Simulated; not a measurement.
# Pb2Ag2Se2, PBE: a self-consistent calculation at fixed positions

Program: an electronic-structure code (development build), plane waves with its own PAW datasets. The cell is a known structure type with other elements put in, at an estimated volume. It was generated, and needn't be a real material.

## Input

Lengths are in Å, energies in eV and positions fractional. Keys for the starting density, mixing and convergence are left out.

```yaml
crystal:
  lattice:
    - [4.475673, 0.0, 0.0]
    - [0.0, 4.437513, 0.0]
    - [0.0, 0.0, 6.87978]
  atoms:
    - { symbol: Pb, position: [0.25, 0.75, 0.105] }
    - { symbol: Pb, position: [0.75, 0.25, 0.895] }
    - { symbol: Ag, position: [0.25, 0.25, 0.449] }
    - { symbol: Ag, position: [0.75, 0.75, 0.551] }
    - { symbol: Se, position: [0.25, 0.25, 0.873] }
    - { symbol: Se, position: [0.75, 0.75, 0.127] }
kpoints:
  mp_grid: { grid: [4, 4, 3], shift: [0.5, 0.5, 0.0] }
magnetization:
  spin_polarized: false
scf:
  occupations: { method: fermi_dirac }
  lower_state_search: "off"
hamiltonian:
  pseudopotentials: { kind: paw }
  xc: pbe
basis:
  ecutwfc: 420
```

## Result

- Free energy: -49921.9247 eV per cell, -8320.3208 eV per atom (its zero depends on the PAW datasets)
- Energy extrapolated to zero smearing: -49921.8620 eV per cell
- Valence electrons: 98
- k-points at the start of the run: 8
- Spin: not polarised

Electrons near each atom are the smooth valence density's integral over a sphere (radii in Å: Pb 1.40, Ag 1.40, Se 1.40). The spheres may overlap, only waves up to 11 Å⁻¹ are summed, and the values aren't ionic charges.

| Atom | Electrons |
|---|---|
| Pb 1 | 12.60 |
| Pb 2 | 12.60 |
| Ag 3 | 17.88 |
| Ag 4 | 17.88 |
| Se 5 | 15.79 |
| Se 6 | 15.79 |

Long-wave Fourier components of the smooth valence density, as its integral over the cell times exp(-iG·r), in electrons:

| h k l | d, Å | Re | Im |
|---|---|---|---|
| 0 0 1 | 6.880 | 6.46 | 0.00 |
| 1 0 1 | 3.752 | -2.64 | 0.00 |
| 1 0 -1 | 3.752 | 2.64 | 0.00 |
| 0 1 1 | 3.729 | 19.5 | 0.00 |
| 0 1 -1 | 3.729 | -19.5 | 0.00 |
| 0 0 2 | 3.440 | 25.8 | 0.00 |
| 1 1 0 | 3.151 | -33.0 | 0.00 |
| 1 -1 0 | 3.151 | 33.0 | 0.00 |
| 1 1 1 | 2.865 | 19.5 | 0.00 |
| 1 1 -1 | 2.865 | 19.5 | 0.00 |
| 1 -1 1 | 2.865 | -19.5 | 0.00 |
| 1 -1 -1 | 2.865 | -19.5 | 0.00 |
| 1 0 2 | 2.727 | 21.5 | 0.00 |
| 1 0 -2 | 2.727 | -21.5 | 0.00 |

This state isn't known to be the ground state.
